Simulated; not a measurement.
# Cu2O2, r2SCAN: a self-consistent calculation at fixed positions

Program: an electronic-structure code (development build), plane waves with its own PAW datasets. The cell is a known structure type with other elements put in, at an estimated volume. It was generated, and needn't be a real material.

## Input

Lengths are in Å, energies in eV and positions fractional. Keys for the starting density, mixing and convergence are left out.

```yaml
crystal:
  lattice:
    - [4.2053877, 2.10269385, 2.10269385]
    - [2.10269385, 4.2053877, 2.10269385]
    - [2.10269385, 2.10269385, 4.2053877]
  atoms:
    - { symbol: Cu, position: [0.0, 0.0, 0.0], spin: 1.0 }
    - { symbol: Cu, position: [0.5, 0.5, 0.5], spin: 1.0 }
    - { symbol: O, position: [0.25, 0.25, 0.25] }
    - { symbol: O, position: [0.75, 0.75, 0.75] }
kpoints:
  mp_grid: { grid: [7, 7, 7], shift: [0.0, 0.0, 0.0] }
magnetization:
  spin_polarized: true
scf:
  occupations: { method: fermi_dirac }
hamiltonian:
  pseudopotentials: { kind: paw }
  xc: r2scan
basis:
  ecutwfc: 500
```

## Result

- Free energy: -14396.8159 eV per cell, -3599.2040 eV per atom (its zero depends on the PAW datasets)
- Energy extrapolated to zero smearing: -14396.7834 eV per cell
- Valence electrons: 50
- k-points at the start of the run: 44
- Spin: collinear
- Total spin moment of the cell: about 1.9 μB

Electrons near each atom are the smooth valence density's integral over a sphere (radii in Å: Cu 1.40, O 0.95). The spheres may overlap, only waves up to 11 Å⁻¹ are summed, and the values aren't ionic charges. The spin moments are the program's own, from other spheres that don't overlap.

| Atom | Electrons | Spin moment, μB |
|---|---|---|
| Cu 1 | 18.69 | 0.61 |
| Cu 2 | 18.69 | 0.61 |
| O 3 | 5.68 | 0.34 |
| O 4 | 5.68 | 0.34 |

Long-wave Fourier components of the smooth valence density, as its integral over the cell times exp(-iG·r), in electrons:

| h k l | d, Å | Re | Im |
|---|---|---|---|
| 1 0 1 | 2.428 | 18.5 | 0.00 |
| 0 1 1 | 2.428 | 18.5 | 0.00 |
| 1 1 0 | 2.428 | 18.5 | 0.00 |
| 2 2 2 | 2.428 | 18.5 | 0.00 |
| 1 1 2 | 2.103 | 30.1 | 0.00 |
| 1 2 1 | 2.103 | 30.1 | 0.00 |
| 2 1 1 | 2.103 | 30.1 | 0.00 |
| 0 1 -1 | 1.487 | 20.6 | 0.00 |
| 1 0 -1 | 1.487 | 20.6 | 0.00 |
| 1 -1 0 | 1.487 | 20.6 | 0.00 |
| 2 3 3 | 1.487 | 20.6 | 0.00 |
| 3 2 3 | 1.487 | 20.6 | 0.00 |
| 3 3 2 | 1.487 | 20.6 | 0.00 |
| 0 0 2 | 1.268 | 11.5 | 0.00 |

This state isn't known to be the ground state.
